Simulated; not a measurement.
# CO6K2Ca, r2SCAN: a self-consistent calculation at fixed positions

Program: an electronic-structure code (development build), plane waves with its own PAW datasets. The cell is a known structure type with other elements put in, then strained and with its atoms displaced. It was generated, and needn't be a real material.

## Input

Lengths are in Å, energies in eV and positions fractional. Keys for the starting density, mixing and convergence are left out.

```yaml
crystal:
  lattice:
    - [-0.06584, 4.178421, 4.209885]
    - [4.235453, 0.046914, 4.097131]
    - [4.197631, 4.027846, 0.084735]
  atoms:
    - { symbol: C, position: [0.965514, 0.000245, 0.993308] }
    - { symbol: O, position: [0.735517, 0.241688, 0.247469] }
    - { symbol: O, position: [0.252592, 0.755966, 0.241048] }
    - { symbol: O, position: [0.209018, 0.808054, 0.764195] }
    - { symbol: O, position: [0.758155, 0.248157, 0.732659] }
    - { symbol: O, position: [0.272138, 0.201832, 0.74749] }
    - { symbol: O, position: [0.784839, 0.747382, 0.233472] }
    - { symbol: K, position: [0.244975, 0.239724, 0.278181] }
    - { symbol: K, position: [0.751087, 0.731176, 0.735266] }
    - { symbol: Ca, position: [0.541589, 0.50875, 0.471666] }
kpoints:
  mp_grid: { grid: [4, 4, 4], shift: [0.5, 0.5, 0.5] }
magnetization:
  spin_polarized: false
scf:
  occupations: { method: fermi_dirac }
  lower_state_search: "off"
hamiltonian:
  pseudopotentials: { kind: paw }
  xc: r2scan
basis:
  ecutwfc: 500
```

## Result

- Free energy: -8554.8878 eV per cell, -855.4888 eV per atom (its zero depends on the PAW datasets)
- Energy extrapolated to zero smearing: -8554.6716 eV per cell
- Valence electrons: 68
- k-points at the start of the run: 32
- Spin: not polarised

Electrons near each atom are the smooth valence density's integral over a sphere (radii in Å: C 1.06, O 0.95, K 1.40, Ca 1.40). The spheres may overlap, only waves up to 11 Å⁻¹ are summed, and the values aren't ionic charges.

| Atom | Electrons |
|---|---|
| C 1 | 2.99 |
| O 2 | 5.39 |
| O 3 | 5.35 |
| O 4 | 5.38 |
| O 5 | 5.48 |
| O 6 | 5.30 |
| O 7 | 5.51 |
| K 8 | 7.87 |
| K 9 | 7.86 |
| Ca 10 | 9.26 |

Long-wave Fourier components of the smooth valence density, as its integral over the cell times exp(-iG·r), in electrons:

| h k l | d, Å | Re | Im |
|---|---|---|---|
| 1 0 0 | 4.914 | -2.78 | 2.83 |
| 1 1 1 | 4.813 | 0.26 | 1.94 |
| 0 1 0 | 4.734 | -1.06 | 0.22 |
| 0 0 1 | 4.678 | -5.63 | -1.25 |
| 0 1 1 | 4.248 | 7.62 | 5.27 |
| 1 1 0 | 4.107 | 6.94 | -3.05 |
| 1 0 1 | 4.075 | 6.89 | 0.12 |
| 1 -1 0 | 2.978 | 8.85 | -6.94 |
| 2 1 1 | 2.965 | 8.07 | 1.92 |
| 1 0 -1 | 2.962 | 8.55 | -2.29 |
| 1 2 1 | 2.945 | 9.48 | 0.81 |
| 1 1 2 | 2.905 | 8.30 | 1.23 |
| 0 1 -1 | 2.826 | 7.90 | -1.08 |
| 1 -1 -1 | 2.578 | -6.99 | 1.49 |

This state isn't known to be the ground state.
